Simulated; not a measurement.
# Ag3Tl3Y3, PBE: a self-consistent calculation at fixed positions

Program: an electronic-structure code (development build), plane waves with its own PAW datasets. The cell is disordered. It was generated, and needn't be a real material.

## Input

Lengths are in Å, energies in eV and positions fractional. Keys for the starting density, mixing and convergence are left out.

```yaml
crystal:
  lattice:
    - [7.37177, 1.155291, -0.01067]
    - [-0.591838, 5.514151, 0.449466]
    - [0.160938, 0.687625, 5.620016]
  atoms:
    - { symbol: Ag, position: [0.492979, 0.297345, 0.466197] }
    - { symbol: Tl, position: [0.642101, 0.412762, 0.01016] }
    - { symbol: Tl, position: [0.907348, 0.746673, 0.961086] }
    - { symbol: Tl, position: [0.183062, 0.081503, 0.66141] }
    - { symbol: Ag, position: [0.840306, 0.698246, 0.460271] }
    - { symbol: Ag, position: [0.822479, 0.196386, 0.669025] }
    - { symbol: "Y", position: [0.273859, 0.546947, 0.819899] }
    - { symbol: "Y", position: [0.001981, 0.176869, 0.180034] }
    - { symbol: "Y", position: [0.389849, 0.836409, 0.248278] }
kpoints:
  mp_grid: { grid: [3, 4, 3], shift: [0.5, 0.0, 0.0] }
magnetization:
  spin_polarized: false
scf:
  occupations: { method: fermi_dirac }
  lower_state_search: "off"
hamiltonian:
  pseudopotentials: { kind: paw }
  xc: pbe
basis:
  ecutwfc: 420
```

## Result

- Free energy: -68648.4982 eV per cell, -7627.6109 eV per atom (its zero depends on the PAW datasets)
- Energy extrapolated to zero smearing: -68648.3886 eV per cell
- Valence electrons: 129
- k-points at the start of the run: 19
- Spin: not polarised

Electrons near each atom are the smooth valence density's integral over a sphere (radii in Å: Ag 1.40, Tl 1.40, Y 1.40). The spheres may overlap, only waves up to 11 Å⁻¹ are summed, and the values aren't ionic charges.

| Atom | Electrons |
|---|---|
| Ag 1 | 18.12 |
| Tl 2 | 11.49 |
| Tl 3 | 11.51 |
| Tl 4 | 11.54 |
| Ag 5 | 17.99 |
| Ag 6 | 18.17 |
| Y 7 | 8.96 |
| Y 8 | 8.94 |
| Y 9 | 8.78 |

Long-wave Fourier components of the smooth valence density, as its integral over the cell times exp(-iG·r), in electrons:

| h k l | d, Å | Re | Im |
|---|---|---|---|
| 1 0 0 | 7.448 | 7.55 | 19.3 |
| 0 0 1 | 5.549 | -18.1 | 9.41 |
| 0 1 0 | 5.450 | -4.71 | -13.9 |
| 1 0 1 | 4.530 | 5.55 | 5.75 |
| 1 1 0 | 4.485 | 14.6 | 4.83 |
| 1 0 -1 | 4.374 | 6.72 | -15.7 |
| 0 1 1 | 4.335 | 5.54 | 13.2 |
| 1 -1 0 | 4.317 | 13.2 | -22.2 |
| 1 1 1 | 3.850 | 2.82 | 4.05 |
| 2 0 0 | 3.724 | -3.24 | 27.0 |
| 1 -1 -1 | 3.652 | 1.75 | 14.6 |
| 0 1 -1 | 3.556 | -17.9 | 9.42 |
| 1 1 -1 | 3.212 | 13.2 | -18.6 |
| 1 -1 1 | 3.206 | -12.9 | 8.01 |

This state isn't known to be the ground state.
